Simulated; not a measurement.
# SnHgK2Se4, r2SCANh: a self-consistent calculation at fixed positions

Program: an electronic-structure code (development build), plane waves with its own PAW datasets. The cell is strained, with displaced atoms. It was generated, and needn't be a real material.

## Input

Lengths are in Å, energies in eV and positions fractional. Keys for the starting density, mixing and convergence are left out.

```yaml
crystal:
  lattice:
    - [-4.054198, 4.058562, 3.500006]
    - [4.086555, -4.08415, 3.567276]
    - [4.086288, 4.11624, -3.529713]
  atoms:
    - { symbol: Sn, position: [0.501192, 0.513206, 0.007898] }
    - { symbol: Hg, position: [0.999763, 0.996289, 0.011251] }
    - { symbol: K, position: [0.50858, 0.006852, 0.468593] }
    - { symbol: K, position: [0.027922, 0.509745, 0.530004] }
    - { symbol: Se, position: [0.554952, 0.545232, 0.651429] }
    - { symbol: Se, position: [0.471219, 0.125866, 0.992911] }
    - { symbol: Se, position: [0.901434, 0.915173, 0.330281] }
    - { symbol: Se, position: [0.109382, 0.419903, 0.989475] }
kpoints:
  mp_grid: { grid: [2, 2, 2], shift: [0, 0, 0] }
magnetization:
  spin_polarized: false
scf:
  occupations: { method: gaussian, width: 0.0549 }
hamiltonian:
  pseudopotentials: { kind: paw }
  xc: r2scanh
basis:
  ecutwfc: 500
```

## Result

The hybrid ran on the mesh above. Its free energy and density were then corrected to a 4×4×3 mesh, by adding the change that an r2SCAN run showed between the two meshes.

- Free energy: -44868.1870 eV per cell, -5608.5234 eV per atom (its zero depends on the PAW datasets)
- Valence electrons: 116
- k-points at the start of the run: 8
- Spin: not polarised

Electrons near each atom are the smooth valence density's integral over a sphere (radii in Å: Sn 1.40, Hg 1.40, K 1.40, Se 1.40). The spheres may overlap, only waves up to 11 Å⁻¹ are summed, and the values aren't ionic charges.

| Atom | Electrons |
|---|---|
| Sn 1 | 12.39 |
| Hg 2 | 18.53 |
| K 3 | 7.82 |
| K 4 | 7.82 |
| Se 5 | 15.01 |
| Se 6 | 15.03 |
| Se 7 | 15.08 |
| Se 8 | 15.15 |

Long-wave Fourier components of the smooth valence density, as its integral over the cell times exp(-iG·r), in electrons:

| h k l | d, Å | Re | Im |
|---|---|---|---|
| 0 0 1 | 5.803 | 27.9 | -1.11 |
| 1 -1 0 | 5.757 | 29.4 | 3.19 |
| 0 1 0 | 5.370 | 1.87 | -4.28 |
| 0 1 -1 | 5.365 | 1.42 | 4.05 |
| 1 0 0 | 5.327 | 0.74 | 0.72 |
| 1 0 -1 | 5.321 | 0.60 | 1.45 |
| 1 -1 1 | 4.087 | 13.0 | -2.02 |
| 1 -1 -1 | 4.086 | 10.6 | 3.69 |
| 1 1 -1 | 3.534 | -10.4 | 4.53 |
| 0 1 1 | 3.261 | 7.49 | -38.0 |
| 0 1 -2 | 3.258 | 1.08 | -37.9 |
| 1 -2 0 | 3.254 | 4.75 | -32.6 |
| 1 -2 1 | 3.253 | 5.94 | -36.9 |
| 1 0 1 | 3.252 | 7.58 | -29.5 |

This state isn't known to be the ground state.
